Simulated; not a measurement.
# Eu2O4Hg, a composed functional: a self-consistent calculation at fixed positions

Program: an electronic-structure code (development build), plane waves with its own PAW datasets. The cell is a known structure type with other elements put in, at an estimated volume. It was generated, and needn't be a real material.

## Input

Lengths are in Å, energies in eV and positions fractional. Keys for the starting density, mixing and convergence are left out.

```yaml
crystal:
  lattice:
    - [0.0, 4.005873, 0.0]
    - [4.005873, 0.0, 0.0]
    - [2.002936, 2.002936, -6.393436]
  atoms:
    - { symbol: Eu, position: [0.356, 0.356, 0.288] }
    - { symbol: Eu, position: [0.644, 0.644, 0.712] }
    - { symbol: O, position: [0.5, 0.0, 0.0] }
    - { symbol: O, position: [0.0, 0.5, 0.0] }
    - { symbol: Hg, position: [0.0, 0.0, 0.0] }
    - { symbol: O, position: [0.166, 0.166, 0.668] }
    - { symbol: O, position: [0.834, 0.834, 0.332] }
kpoints:
  mp_grid: { grid: [5, 5, 3], shift: [0.0, 0.0, 0.0] }
magnetization:
  spin_polarized: false
scf:
  occupations: { method: fermi_dirac }
  lower_state_search: "off"
hamiltonian:
  pseudopotentials: { kind: paw }
  xc: { exchange: { pbe: 0.63, slater: 0.37 }, correlation: lyp }
basis:
  ecutwfc: 420
```

## Result

- Free energy: -33203.2819 eV per cell, -4743.3260 eV per atom (its zero depends on the PAW datasets)
- Energy extrapolated to zero smearing: -33202.4251 eV per cell
- Valence electrons: 78
- k-points at the start of the run: 24
- Spin: not polarised

Electrons near each atom are the smooth valence density's integral over a sphere (radii in Å: Eu 1.40, O 0.95, Hg 1.40). The spheres may overlap, only waves up to 11 Å⁻¹ are summed, and the values aren't ionic charges.

| Atom | Electrons |
|---|---|
| Eu 1 | 14.64 |
| Eu 2 | 14.64 |
| O 3 | 5.74 |
| O 4 | 5.74 |
| Hg 5 | 19.45 |
| O 6 | 5.58 |
| O 7 | 5.58 |

Long-wave Fourier components of the smooth valence density, as its integral over the cell times exp(-iG·r), in electrons:

| h k l | d, Å | Re | Im |
|---|---|---|---|
| 0 0 1 | 6.393 | 16.6 | 0.00 |
| 0 1 0 | 3.823 | 5.50 | 0.00 |
| 0 1 1 | 3.823 | 5.50 | 0.00 |
| 1 0 0 | 3.823 | 5.50 | 0.00 |
| 1 0 1 | 3.823 | 5.50 | 0.00 |
| 0 0 2 | 3.197 | -0.45 | 0.00 |
| 0 1 2 | 2.919 | 20.4 | 0.00 |
| 1 0 2 | 2.919 | 20.4 | 0.00 |
| 0 1 -1 | 2.919 | 20.4 | 0.00 |
| 1 0 -1 | 2.919 | 20.4 | 0.00 |
| 1 1 1 | 2.833 | 30.2 | 0.00 |
| 1 -1 0 | 2.833 | 30.2 | 0.00 |
| 1 1 0 | 2.590 | -5.19 | 0.00 |
| 1 1 2 | 2.590 | -5.19 | 0.00 |

This state isn't known to be the ground state.
